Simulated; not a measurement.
# Pb4Bi4Cl4O8, PBE: a self-consistent calculation at fixed positions

Program: an electronic-structure code (development build), plane waves with its own PAW datasets. The cell is a slab in vacuum. It was generated, and needn't be a real material.

## Input

Lengths are in Å, energies in eV and positions fractional. Keys for the starting density, mixing and convergence are left out.

```yaml
crystal:
  lattice:
    - [6.802479, 0.0, 0.0]
    - [-2.278218, 5.09499, 0.0]
    - [0.0, 0.0, 28.46911739]
  atoms:
    - { symbol: Pb, position: [0.74559, 0.389951, 0.42875] }
    - { symbol: Pb, position: [0.7119, 0.377196, 0.62123593] }
    - { symbol: Pb, position: [0.22781, 0.61389, 0.33107172] }
    - { symbol: Pb, position: [0.191665, 0.620459, 0.52525007] }
    - { symbol: Bi, position: [0.163783, 0.110255, 0.42719198] }
    - { symbol: Bi, position: [0.126147, 0.091975, 0.6214907] }
    - { symbol: Bi, position: [0.816615, 0.916355, 0.33170295] }
    - { symbol: Bi, position: [0.781568, 0.914249, 0.52427046] }
    - { symbol: Cl, position: [0.477863, 0.753108, 0.42953102] }
    - { symbol: Cl, position: [0.442272, 0.750346, 0.62149872] }
    - { symbol: Cl, position: [0.492863, 0.244776, 0.32988414] }
    - { symbol: Cl, position: [0.454284, 0.249453, 0.52442693] }
    - { symbol: O, position: [0.972494, 0.746407, 0.47606121] }
    - { symbol: O, position: [0.931559, 0.746662, 0.66988316] }
    - { symbol: O, position: [0.992034, 0.248895, 0.38102823] }
    - { symbol: O, position: [0.95423, 0.261914, 0.57185382] }
    - { symbol: O, position: [0.979012, 0.255955, 0.47658144] }
    - { symbol: O, position: [0.933606, 0.248103, 0.67011586] }
    - { symbol: O, position: [0.986768, 0.75616, 0.38009408] }
    - { symbol: O, position: [0.952307, 0.739927, 0.57235533] }
kpoints:
  mp_grid: { grid: [3, 4, 1], shift: [0.0, 0.0, 0.0] }
magnetization:
  spin_polarized: false
scf:
  occupations: { method: fermi_dirac }
hamiltonian:
  pseudopotentials: { kind: paw }
  xc: pbe
basis:
  ecutwfc: 420
```

## Result

- Free energy: -106067.0475 eV per cell, -5303.3524 eV per atom (its zero depends on the PAW datasets)
- Energy extrapolated to zero smearing: -106066.9107 eV per cell
- Valence electrons: 192
- k-points at the start of the run: 7
- Spin: not polarised

Electrons near each atom are the smooth valence density's integral over a sphere (radii in Å: Pb 1.40, Bi 1.40, Cl 1.28, O 0.95). The spheres may overlap, only waves up to 11 Å⁻¹ are summed, and the values aren't ionic charges.

| Atom | Electrons |
|---|---|
| Pb 1 | 11.86 |
| Pb 2 | 11.82 |
| Pb 3 | 11.77 |
| Pb 4 | 11.91 |
| Bi 5 | 12.76 |
| Bi 6 | 12.65 |
| Bi 7 | 12.71 |
| Bi 8 | 12.68 |
| Cl 9 | 6.18 |
| Cl 10 | 6.14 |
| Cl 11 | 6.15 |
| Cl 12 | 6.19 |
| O 13 | 5.61 |
| O 14 | 5.35 |
| O 15 | 5.66 |
| O 16 | 5.62 |
| O 17 | 5.64 |
| O 18 | 5.36 |
| O 19 | 5.61 |
| O 20 | 5.61 |

Long-wave Fourier components of the smooth valence density, as the integral over the cell of the density times exp(-iG·r), in electrons:

| h k l | d, Å | Re | Im |
|---|---|---|---|
| 0 0 1 | 28.469 | -148 | -10.6 |
| 0 0 2 | 14.235 | 51.1 | 7.48 |
| 0 0 3 | 9.490 | 24.2 | 5.27 |
| 0 0 4 | 7.117 | -36.4 | -11.3 |
| 1 0 0 | 6.210 | 45.6 | 10.1 |
| 1 0 1 | 6.067 | -40.6 | -3.06 |
| 1 0 -1 | 6.067 | -30.1 | -11.5 |
| 0 0 5 | 5.694 | 5.46 | 2.45 |
| 1 0 2 | 5.692 | 18.4 | -1.13 |
| 1 0 -2 | 5.692 | 7.31 | 3.89 |
| 1 0 3 | 5.196 | 4.13 | -0.69 |
| 1 0 -3 | 5.196 | 6.28 | 5.96 |
| 0 1 0 | 5.095 | 5.66 | -1.75 |
| 1 -1 0 | 5.087 | 7.46 | 2.59 |

This state isn't known to be the ground state.
